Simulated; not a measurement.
# Rb2CrF6, LDA +U: a self-consistent calculation at fixed positions

Program: an electronic-structure code (development build), plane waves with its own PAW datasets. The cell is a known structure type with other elements put in, at an estimated volume. It was generated, and needn't be a real material.

## Input

Lengths are in Å, energies in eV and positions fractional. Keys for the starting density, mixing and convergence are left out.

```yaml
crystal:
  lattice:
    - [0.0, 4.215495, 4.215495]
    - [4.215495, 0.0, 4.215495]
    - [4.215495, 4.215495, 0.0]
  atoms:
    - { symbol: Rb, position: [0.25, 0.25, 0.25] }
    - { symbol: Rb, position: [0.75, 0.75, 0.75] }
    - { symbol: Cr, position: [0.0, 0.0, 0.0] }
    - { symbol: F, position: [0.795, 0.205, 0.205] }
    - { symbol: F, position: [0.205, 0.795, 0.205] }
    - { symbol: F, position: [0.205, 0.795, 0.795] }
    - { symbol: F, position: [0.795, 0.205, 0.795] }
    - { symbol: F, position: [0.205, 0.205, 0.795] }
    - { symbol: F, position: [0.795, 0.795, 0.205] }
kpoints:
  mp_grid: { grid: [4, 4, 4], shift: [0.0, 0.0, 0.0] }
magnetization:
  spin_polarized: true
scf:
  occupations: { method: methfessel_paxton, width: 0.1844 }
hamiltonian:
  pseudopotentials: { kind: paw }
  xc: lda
  hubbard:
    projectors: atomic
    sites: [{ species: Cr, l: d, u_eff: 4.53 }]
    double_counting: amf
basis:
  ecutwfc: 420
```

## Result

- Free energy: -14435.0459 eV per cell, -1603.8940 eV per atom (its zero depends on the PAW datasets)
- Energy extrapolated to zero smearing: -14435.0459 eV per cell
- Valence electrons: 74
- k-points at the start of the run: 36 (the crystal's symmetry wasn't imposed)
- Spin: collinear
- Total spin moment of the cell: about 2.0 μB

Electrons near each atom are the smooth valence density's integral over a sphere (radii in Å: Rb 1.40, Cr 1.40, F 0.96). The spheres may overlap, only waves up to 11 Å⁻¹ are summed, and the values aren't ionic charges. The spin moments are the program's own, from other spheres that don't overlap.

| Atom | Electrons | Spin moment, μB |
|---|---|---|
| Rb 1 | 7.44 | 0.00 |
| Rb 2 | 7.44 | 0.00 |
| Cr 3 | 17.21 | 1.34 |
| F 4 | 6.76 | 0.05 |
| F 5 | 6.76 | 0.05 |
| F 6 | 6.76 | 0.05 |
| F 7 | 6.76 | 0.05 |
| F 8 | 6.76 | 0.05 |
| F 9 | 6.76 | 0.05 |

Eigenvalues of the Hubbard occupation matrices (spin up; spin down):

- Cr 3 3d: 0.36 0.51 0.51 0.97 0.97; 0.34 0.34 0.40 0.52 0.52

Long-wave Fourier components of the smooth valence density, as its integral over the cell times exp(-iG·r), in electrons:

| h k l | d, Å | Re | Im |
|---|---|---|---|
| 0 0 1 | 4.868 | 22.2 | 0.00 |
| 0 1 0 | 4.868 | 22.2 | 0.00 |
| 1 0 0 | 4.868 | 22.2 | 0.00 |
| 1 1 1 | 4.868 | 22.2 | 0.00 |
| 0 1 1 | 4.215 | 13.7 | 0.00 |
| 1 0 1 | 4.215 | 13.7 | 0.00 |
| 1 1 0 | 4.215 | 13.7 | 0.00 |
| 0 1 -1 | 2.981 | 9.90 | 0.00 |
| 1 0 -1 | 2.981 | 9.82 | 0.00 |
| 1 1 2 | 2.981 | 9.82 | 0.00 |
| 1 2 1 | 2.981 | 9.90 | 0.00 |
| 1 -1 0 | 2.981 | 9.90 | 0.00 |
| 2 1 1 | 2.981 | 9.82 | 0.00 |
| 0 1 2 | 2.542 | 6.19 | 0.00 |

This state isn't known to be the ground state.
